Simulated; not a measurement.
# ClLuO3Bi2, r2SCAN: a self-consistent calculation at fixed positions

Program: an electronic-structure code (development build), plane waves with its own PAW datasets. The cell is a crystal's, with a point defect. It was generated, and needn't be a real material.

## Input

Lengths are in Å, energies in eV and positions fractional. Keys for the starting density, mixing and convergence are left out.

```yaml
crystal:
  lattice:
    - [3.811182, 0.021539, 0.01203]
    - [0.021539, 3.801378, -0.004302]
    - [0.027867, -0.009965, 8.898149]
  atoms:
    - { symbol: Cl, position: [0.010446, 0.012542, 0.500684] }
    - { symbol: Lu, position: [0.975076, 0.988311, 0.012816] }
    - { symbol: O, position: [0.489191, 0.032639, 0.863435] }
    - { symbol: O, position: [0.470096, 0.982793, 0.166288] }
    - { symbol: O, position: [0.990603, 0.505771, 0.142682] }
    - { symbol: Bi, position: [0.496434, 0.517273, 0.728182] }
    - { symbol: Bi, position: [0.563294, 0.524734, 0.272288] }
kpoints:
  mp_grid: { grid: [5, 5, 2], shift: [0.5, 0.5, 0.5] }
magnetization:
  spin_polarized: false
scf:
  occupations: { method: gaussian, width: 0.1837 }
  lower_state_search: "off"
hamiltonian:
  pseudopotentials: { kind: paw }
  xc: r2scan
total_charge: 1
basis:
  ecutwfc: 500
```

## Result

- Free energy: -42370.8886 eV per cell, -6052.9841 eV per atom (its zero depends on the PAW datasets)
- Energy extrapolated to zero smearing: -42370.8797 eV per cell
- Valence electrons: 79
- k-points at the start of the run: 25
- Spin: not polarised

Electrons near each atom are the smooth valence density's integral over a sphere (radii in Å: Cl 1.28, Lu 1.40, O 0.95, Bi 1.40). The spheres may overlap, only waves up to 11 Å⁻¹ are summed, and the values aren't ionic charges.

| Atom | Electrons |
|---|---|
| Cl 1 | 6.12 |
| Lu 2 | 22.90 |
| O 3 | 5.68 |
| O 4 | 5.79 |
| O 5 | 5.81 |
| Bi 6 | 12.53 |
| Bi 7 | 12.91 |

Long-wave Fourier components of the smooth valence density, as its integral over the cell times exp(-iG·r), in electrons:

| h k l | d, Å | Re | Im |
|---|---|---|---|
| 0 0 1 | 8.898 | 23.5 | -7.12 |
| 0 0 2 | 4.449 | 0.22 | -7.90 |
| 1 0 0 | 3.811 | 0.23 | 5.19 |
| 0 1 0 | 3.801 | 9.78 | 3.26 |
| 1 0 1 | 3.511 | 17.5 | -3.15 |
| 0 1 -1 | 3.498 | 17.6 | -0.56 |
| 1 0 -1 | 3.495 | 10.4 | 7.58 |
| 0 1 1 | 3.493 | 21.2 | 2.74 |
| 0 0 3 | 2.966 | 7.13 | -3.91 |
| 1 0 2 | 2.903 | 35.0 | -7.49 |
| 0 1 -2 | 2.893 | 30.9 | -3.04 |
| 0 1 2 | 2.887 | 34.1 | 0.86 |
| 1 0 -2 | 2.885 | 36.0 | 7.79 |
| 1 1 0 | 2.707 | 19.0 | -1.76 |

This state isn't known to be the ground state.
